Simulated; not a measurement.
# Bi2CO5, PBE: a self-consistent calculation at fixed positions

Program: an electronic-structure code (development build), plane waves with its own PAW datasets. The cell matches entry 9004677 of the Crystallography Open Database, at 1.030 times its volume per atom.

## Input

Lengths are in Å, energies in eV and positions fractional. Keys for the starting density, mixing and convergence are left out.

```yaml
crystal:
  lattice:
    - [0.0, 3.900333, 0.0]
    - [3.903363, 0.0, 0.0]
    - [1.951682, 1.950167, -6.905368]
  atoms:
    - { symbol: Bi, position: [0.0, 0.0, 0.0] }
    - { symbol: Bi, position: [0.68433, 0.68433, 0.63134] }
    - { symbol: C, position: [0.338, 0.338, 0.324] }
    - { symbol: O, position: [0.604, 0.104, 0.792] }
    - { symbol: O, position: [0.102, 0.602, 0.796] }
    - { symbol: O, position: [0.591, 0.305, 0.39] }
    - { symbol: O, position: [0.019, 0.305, 0.39] }
    - { symbol: O, position: [0.443, 0.443, 0.114] }
kpoints:
  mp_grid: { grid: [5, 5, 3], shift: [0.0, 0.5, 0.0] }
magnetization:
  spin_polarized: false
scf:
  occupations: { method: fermi_dirac }
  lower_state_search: "off"
hamiltonian:
  pseudopotentials: { kind: paw }
  xc: pbe
basis:
  ecutwfc: 420
```

## Result

- Free energy: -27874.7811 eV per cell, -3484.3476 eV per atom (its zero depends on the PAW datasets)
- Energy extrapolated to zero smearing: -27874.7642 eV per cell
- Valence electrons: 64
- k-points at the start of the run: 38
- Spin: not polarised

Electrons near each atom are the smooth valence density's integral over a sphere (radii in Å: Bi 1.40, C 1.06, O 0.95). The spheres may overlap, only waves up to 11 Å⁻¹ are summed, and the values aren't ionic charges.

| Atom | Electrons |
|---|---|
| Bi 1 | 12.48 |
| Bi 2 | 12.72 |
| C 3 | 6.23 |
| O 4 | 5.66 |
| O 5 | 5.65 |
| O 6 | 6.15 |
| O 7 | 6.15 |
| O 8 | 5.72 |

Long-wave Fourier components of the smooth valence density, as its integral over the cell times exp(-iG·r), in electrons:

| h k l | d, Å | Re | Im |
|---|---|---|---|
| 0 0 1 | 6.905 | 1.23 | 6.37 |
| 0 1 0 | 3.756 | -3.80 | -4.71 |
| 0 1 1 | 3.756 | -3.80 | 4.71 |
| 1 0 0 | 3.753 | 0.46 | 7.03 |
| 1 0 1 | 3.753 | 0.46 | -7.03 |
| 0 0 2 | 3.453 | 1.15 | 2.67 |
| 0 1 2 | 2.977 | 22.5 | 2.07 |
| 0 1 -1 | 2.977 | 22.5 | -2.07 |
| 1 0 2 | 2.976 | 13.4 | 7.70 |
| 1 0 -1 | 2.976 | 13.4 | -7.70 |
| 1 1 1 | 2.759 | 10.1 | 0.00 |
| 1 -1 0 | 2.759 | 10.1 | 0.00 |
| 1 1 0 | 2.562 | 3.41 | 5.93 |
| 1 1 2 | 2.562 | 3.41 | -5.93 |

This state isn't known to be the ground state.
